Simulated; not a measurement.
# Mo12Se15Pd, LDA: a self-consistent calculation at fixed positions

Program: an electronic-structure code (development build), plane waves with its own PAW datasets. The cell is a crystal's, with a point defect. It was generated, and needn't be a real material.

## Input

Lengths are in Å, energies in eV and positions fractional. Keys for the starting density, mixing and convergence are left out.

```yaml
crystal:
  lattice:
    - [4.73232, 8.028144, 0.084722]
    - [-4.949411, 2.839681, 3.826981]
    - [4.918764, -2.707103, 7.51705]
  atoms:
    - { symbol: Mo, position: [0.33339, 0.411133, 0.875841] }
    - { symbol: Mo, position: [0.840487, 0.41054, 0.37444] }
    - { symbol: Mo, position: [0.073348, 0.220461, 0.47505] }
    - { symbol: Mo, position: [0.567177, 0.233182, 0.977774] }
    - { symbol: Mo, position: [0.097041, 0.537393, 0.309171] }
    - { symbol: Mo, position: [0.59027, 0.557922, 0.827046] }
    - { symbol: Mo, position: [0.170946, 0.585034, 0.608752] }
    - { symbol: Mo, position: [0.664816, 0.594335, 0.109298] }
    - { symbol: Mo, position: [0.441173, 0.763629, 0.01291] }
    - { symbol: Mo, position: [0.928325, 0.784877, 0.521089] }
    - { symbol: Mo, position: [0.397456, 0.455547, 0.179397] }
    - { symbol: Mo, position: [0.904384, 0.444308, 0.674702] }
    - { symbol: Se, position: [0.312666, 0.123436, 0.061855] }
    - { symbol: Se, position: [0.827218, 0.139394, 0.568112] }
    - { symbol: Se, position: [0.305518, 0.382097, 0.437417] }
    - { symbol: Se, position: [0.801544, 0.381551, 0.928285] }
    - { symbol: Se, position: [0.363676, 0.747039, 0.753627] }
    - { symbol: Se, position: [0.875598, 0.751765, 0.25608] }
    - { symbol: Se, position: [0.183226, 0.864594, 0.442948] }
    - { symbol: Se, position: [0.672389, 0.872432, 0.934379] }
    - { symbol: Se, position: [0.192095, 0.596248, 0.067135] }
    - { symbol: Pd, position: [0.688061, 0.626765, 0.567393] }
    - { symbol: Se, position: [0.126373, 0.261113, 0.746256] }
    - { symbol: Se, position: [0.621159, 0.241709, 0.242263] }
    - { symbol: Se, position: [0.99896, 0.217992, 0.205531] }
    - { symbol: Se, position: [0.503481, 0.220581, 0.711339] }
    - { symbol: Se, position: [0.004725, 0.787687, 0.786981] }
    - { symbol: Se, position: [0.506931, 0.792012, 0.286299] }
kpoints:
  mp_grid: { grid: [2, 3, 2], shift: [0.5, 0.0, 0.0] }
magnetization:
  spin_polarized: false
scf:
  occupations: { method: fermi_dirac }
  lower_state_search: "off"
hamiltonian:
  pseudopotentials: { kind: paw }
  xc: lda
basis:
  ecutwfc: 420
```

## Result

- Free energy: -145718.2758 eV per cell, -5204.2241 eV per atom (its zero depends on the PAW datasets)
- Energy extrapolated to zero smearing: -145717.9639 eV per cell
- Valence electrons: 426
- k-points at the start of the run: 6
- Spin: not polarised

Electrons near each atom are the smooth valence density's integral over a sphere (radii in Å: Mo 1.40, Se 1.40, Pd 1.40). The spheres may overlap, only waves up to 11 Å⁻¹ are summed, and the values aren't ionic charges.

| Atom | Electrons |
|---|---|
| Mo 1 | 12.90 |
| Mo 2 | 12.77 |
| Mo 3 | 12.88 |
| Mo 4 | 12.89 |
| Mo 5 | 12.91 |
| Mo 6 | 13.03 |
| Mo 7 | 12.91 |
| Mo 8 | 12.88 |
| Mo 9 | 12.99 |
| Mo 10 | 12.75 |
| Mo 11 | 12.84 |
| Mo 12 | 12.84 |
| Se 13 | 15.07 |
| Se 14 | 15.27 |
| Se 15 | 15.32 |
| Se 16 | 15.30 |
| Se 17 | 15.17 |
| Se 18 | 15.12 |
| Se 19 | 15.16 |
| Se 20 | 15.32 |
| Se 21 | 15.32 |
| Pd 22 | 17.32 |
| Se 23 | 15.19 |
| Se 24 | 15.07 |
| Se 25 | 15.10 |
| Se 26 | 15.06 |
| Se 27 | 14.98 |
| Se 28 | 15.01 |

Long-wave Fourier components of the smooth valence density, as its integral over the cell times exp(-iG·r), in electrons:

| h k l | d, Å | Re | Im |
|---|---|---|---|
| 0 0 1 | 9.367 | -0.17 | 2.64 |
| 1 0 0 | 9.316 | -1.16 | -0.79 |
| 0 1 0 | 6.862 | -74.1 | -0.43 |
| 1 0 1 | 6.689 | -71.2 | -1.97 |
| 1 0 -1 | 6.526 | -70.1 | 2.84 |
| 0 1 -1 | 5.674 | -0.49 | -0.46 |
| 1 -1 0 | 5.534 | 3.45 | 7.91 |
| 1 1 0 | 5.516 | -2.42 | -1.38 |
| 0 1 1 | 5.407 | -2.95 | -2.88 |
| 1 -1 1 | 4.885 | 6.36 | 2.27 |
| 1 1 -1 | 4.808 | -0.83 | -6.38 |
| 1 1 1 | 4.700 | -4.74 | 5.90 |
| 0 0 2 | 4.684 | -7.82 | -2.55 |
| 2 0 0 | 4.658 | -0.14 | -5.48 |

This state isn't known to be the ground state.
